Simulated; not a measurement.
# Mg4Cl8, a composed functional: a self-consistent calculation at fixed positions

Program: an electronic-structure code (development build), plane waves with its own PAW datasets. The cell is disordered. It was generated, and needn't be a real material.

## Input

Lengths are in Å, energies in eV and positions fractional. Keys for the starting density, mixing and convergence are left out.

```yaml
crystal:
  lattice:
    - [6.278924, -0.208042, 0.656452]
    - [0.528162, 5.961567, -0.507244]
    - [0.471705, 0.053692, 7.533441]
  atoms:
    - { symbol: Mg, position: [0.435907, 0.705779, 0.565828] }
    - { symbol: Mg, position: [0.707313, 0.508172, 0.181562] }
    - { symbol: Mg, position: [0.581515, 0.934714, 0.924152] }
    - { symbol: Mg, position: [0.997575, 0.448183, 0.662569] }
    - { symbol: Cl, position: [0.189512, 0.232104, 0.935252] }
    - { symbol: Cl, position: [0.556592, 0.410962, 0.836022] }
    - { symbol: Cl, position: [0.075536, 0.257485, 0.287779] }
    - { symbol: Cl, position: [0.74815, 0.994246, 0.266383] }
    - { symbol: Cl, position: [0.402782, 0.211569, 0.469652] }
    - { symbol: Cl, position: [0.120961, 0.819724, 0.027249] }
    - { symbol: Cl, position: [0.018902, 0.954858, 0.7113] }
    - { symbol: Cl, position: [0.062146, 0.755367, 0.376632] }
kpoints:
  mp_grid: { grid: [3, 3, 3], shift: [0.5, 0.5, 0.0] }
magnetization:
  spin_polarized: false
scf:
  occupations: { method: fermi_dirac, width: 0.0909 }
  lower_state_search: "off"
hamiltonian:
  pseudopotentials: { kind: paw }
  xc:
    exchange: { pbe: { weight: 1.0, kappa: 1.155, mu: 0.1608 } }
    correlation: lda
basis:
  ecutwfc: 420
```

## Result

- Free energy: -16408.2261 eV per cell, -1367.3522 eV per atom (its zero depends on the PAW datasets)
- Energy extrapolated to zero smearing: -16408.1321 eV per cell
- Valence electrons: 96
- k-points at the start of the run: 14
- Spin: not polarised

Electrons near each atom are the smooth valence density's integral over a sphere (radii in Å: Mg 1.40, Cl 1.28). The spheres may overlap, only waves up to 11 Å⁻¹ are summed, and the values aren't ionic charges.

| Atom | Electrons |
|---|---|
| Mg 1 | 8.59 |
| Mg 2 | 8.47 |
| Mg 3 | 8.50 |
| Mg 4 | 8.49 |
| Cl 5 | 6.25 |
| Cl 6 | 6.18 |
| Cl 7 | 6.19 |
| Cl 8 | 6.18 |
| Cl 9 | 6.19 |
| Cl 10 | 6.18 |
| Cl 11 | 6.19 |
| Cl 12 | 6.17 |

Long-wave Fourier components of the smooth valence density, as its integral over the cell times exp(-iG·r), in electrons:

| h k l | d, Å | Re | Im |
|---|---|---|---|
| 0 0 1 | 7.420 | -0.41 | 2.16 |
| 1 0 0 | 6.219 | 3.69 | -1.61 |
| 0 1 0 | 5.981 | -0.14 | 1.90 |
| 1 0 1 | 5.222 | 4.91 | 3.25 |
| 0 1 -1 | 4.851 | 7.11 | -0.97 |
| 0 1 1 | 4.483 | 6.23 | -3.04 |
| 1 1 0 | 4.443 | -3.09 | -5.79 |
| 1 0 -1 | 4.412 | -10.6 | 10.4 |
| 1 -1 0 | 4.189 | 2.26 | 0.16 |
| 1 -1 1 | 3.948 | -2.04 | -7.81 |
| 1 1 1 | 3.919 | -0.95 | -2.59 |
| 1 1 -1 | 3.713 | -3.58 | 0.33 |
| 0 0 2 | 3.710 | -1.68 | 1.05 |
| 1 0 2 | 3.454 | -11.2 | -21.3 |

This state isn't known to be the ground state.
